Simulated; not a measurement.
# Ce2Sn2Au2, PBE: a self-consistent calculation at fixed positions

Program: an electronic-structure code (development build), plane waves with its own PAW datasets. The cell is a slab in vacuum. It was generated, and needn't be a real material.

## Input

Lengths are in Å, energies in eV and positions fractional. Keys for the starting density, mixing and convergence are left out.

```yaml
crystal:
  lattice:
    - [7.890216, 0.0, 0.0]
    - [-0.114395, -8.190098, 0.0]
    - [0.0, 0.0, 14.270076]
  atoms:
    - { symbol: Ce, position: [0.026198, 0.243982, 0.090631] }
    - { symbol: Ce, position: [0.516389, 0.277808, 0.085295] }
    - { symbol: Sn, position: [0.787274, 0.917038, 0.087822] }
    - { symbol: Sn, position: [0.307947, 0.587683, 0.084597] }
    - { symbol: Au, position: [0.209795, 0.906276, 0.074657] }
    - { symbol: Au, position: [0.696811, 0.604335, 0.071763] }
kpoints:
  mp_grid: { grid: [3, 3, 1], shift: [0.5, 0.0, 0.0] }
magnetization:
  spin_polarized: false
scf:
  occupations: { method: cold, width: 0.026 }
  lower_state_search: "off"
hamiltonian:
  pseudopotentials: { kind: paw }
  xc: pbe
basis:
  ecutwfc: 420
```

## Result

- Free energy: -51493.2782 eV per cell, -8582.2130 eV per atom (its zero depends on the PAW datasets)
- Energy extrapolated to zero smearing: -51493.2771 eV per cell
- Valence electrons: 90
- k-points at the start of the run: 5
- Spin: not polarised

Electrons near each atom are the smooth valence density's integral over a sphere (radii in Å: Ce 1.40, Sn 1.40, Au 1.40). The spheres may overlap, only waves up to 11 Å⁻¹ are summed, and the values aren't ionic charges.

| Atom | Electrons |
|---|---|
| Ce 1 | 9.24 |
| Ce 2 | 9.27 |
| Sn 3 | 12.12 |
| Sn 4 | 12.15 |
| Au 5 | 17.71 |
| Au 6 | 17.76 |

Long-wave Fourier components of the smooth valence density, as the integral over the cell of the density times exp(-iG·r), in electrons:

| h k l | d, Å | Re | Im |
|---|---|---|---|
| 0 0 1 | 14.270 | 76.0 | -42.4 |
| 0 1 0 | 8.190 | -0.49 | 13.9 |
| 1 0 0 | 7.889 | -3.07 | -0.57 |
| 0 0 2 | 7.135 | 41.6 | -67.3 |
| 0 1 1 | 7.103 | 4.90 | 12.6 |
| 0 1 -1 | 7.103 | -6.11 | 12.9 |
| 1 0 1 | 6.904 | -3.21 | 0.59 |
| 1 0 -1 | 6.904 | -2.49 | -1.49 |
| 1 -1 0 | 5.722 | 16.8 | -4.65 |
| 1 1 0 | 5.643 | 14.5 | -8.38 |
| 0 1 2 | 5.380 | 9.24 | 9.14 |
| 0 1 -2 | 5.380 | -11.0 | 9.36 |
| 1 -1 1 | 5.311 | 13.8 | -12.9 |
| 1 -1 -1 | 5.311 | 14.8 | 2.75 |

This state isn't known to be the ground state. Spin polarisation was switched off, and a magnetic state may lie much lower.
